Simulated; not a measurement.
# Hf2Au2Te2, r2SCAN: a self-consistent calculation at fixed positions

Program: an electronic-structure code (development build), plane waves with its own PAW datasets. The cell is a known structure type with other elements put in, at an estimated volume. It was generated, and needn't be a real material.

## Input

Lengths are in Å, energies in eV and positions fractional. Keys for the starting density, mixing and convergence are left out.

```yaml
crystal:
  lattice:
    - [3.737427, 0.0, 0.0]
    - [0.0, 3.737427, 0.0]
    - [0.0, 0.0, 9.908765]
  atoms:
    - { symbol: Hf, position: [0.0, 0.5, 0.217] }
    - { symbol: Hf, position: [0.5, 0.0, 0.783] }
    - { symbol: Au, position: [0.0, 0.0, 0.0] }
    - { symbol: Au, position: [0.5, 0.5, 0.0] }
    - { symbol: Te, position: [0.0, 0.5, 0.645] }
    - { symbol: Te, position: [0.5, 0.0, 0.355] }
kpoints:
  mp_grid: { grid: [5, 5, 2], shift: [0.0, 0.0, 0.5] }
magnetization:
  spin_polarized: false
scf:
  occupations: { method: fermi_dirac }
  lower_state_search: "off"
hamiltonian:
  pseudopotentials: { kind: paw }
  xc: r2scan
basis:
  ecutwfc: 500
```

## Result

- Free energy: -71785.7956 eV per cell, -11964.2993 eV per atom (its zero depends on the PAW datasets)
- Energy extrapolated to zero smearing: -71785.7378 eV per cell
- Valence electrons: 122
- k-points at the start of the run: 6
- Spin: not polarised

Electrons near each atom are the smooth valence density's integral over a sphere (radii in Å: Hf 1.40, Au 1.40, Te 1.40). The spheres may overlap, only waves up to 11 Å⁻¹ are summed, and the values aren't ionic charges.

| Atom | Electrons |
|---|---|
| Hf 1 | 23.88 |
| Hf 2 | 23.88 |
| Au 3 | 18.18 |
| Au 4 | 18.18 |
| Te 5 | 14.22 |
| Te 6 | 14.22 |

Long-wave Fourier components of the smooth valence density, as its integral over the cell times exp(-iG·r), in electrons:

| h k l | d, Å | Re | Im |
|---|---|---|---|
| 0 0 1 | 9.909 | 27.9 | 0.00 |
| 0 0 2 | 4.954 | -15.0 | 0.00 |
| 0 1 1 | 3.497 | 0.00 | 20.2 |
| 0 1 -1 | 3.497 | 0.00 | -20.2 |
| 1 0 1 | 3.497 | 0.00 | -20.2 |
| 1 0 -1 | 3.497 | 0.00 | 20.2 |
| 0 0 3 | 3.303 | 22.3 | 0.00 |
| 0 1 2 | 2.984 | 0.00 | 32.1 |
| 0 1 -2 | 2.984 | 0.00 | -32.1 |
| 1 0 2 | 2.984 | 0.00 | -32.1 |
| 1 0 -2 | 2.984 | 0.00 | 32.1 |
| 1 1 0 | 2.643 | -27.6 | 0.00 |
| 1 -1 0 | 2.643 | -27.6 | 0.00 |
| 1 1 1 | 2.554 | 23.3 | 0.00 |

This state isn't known to be the ground state.
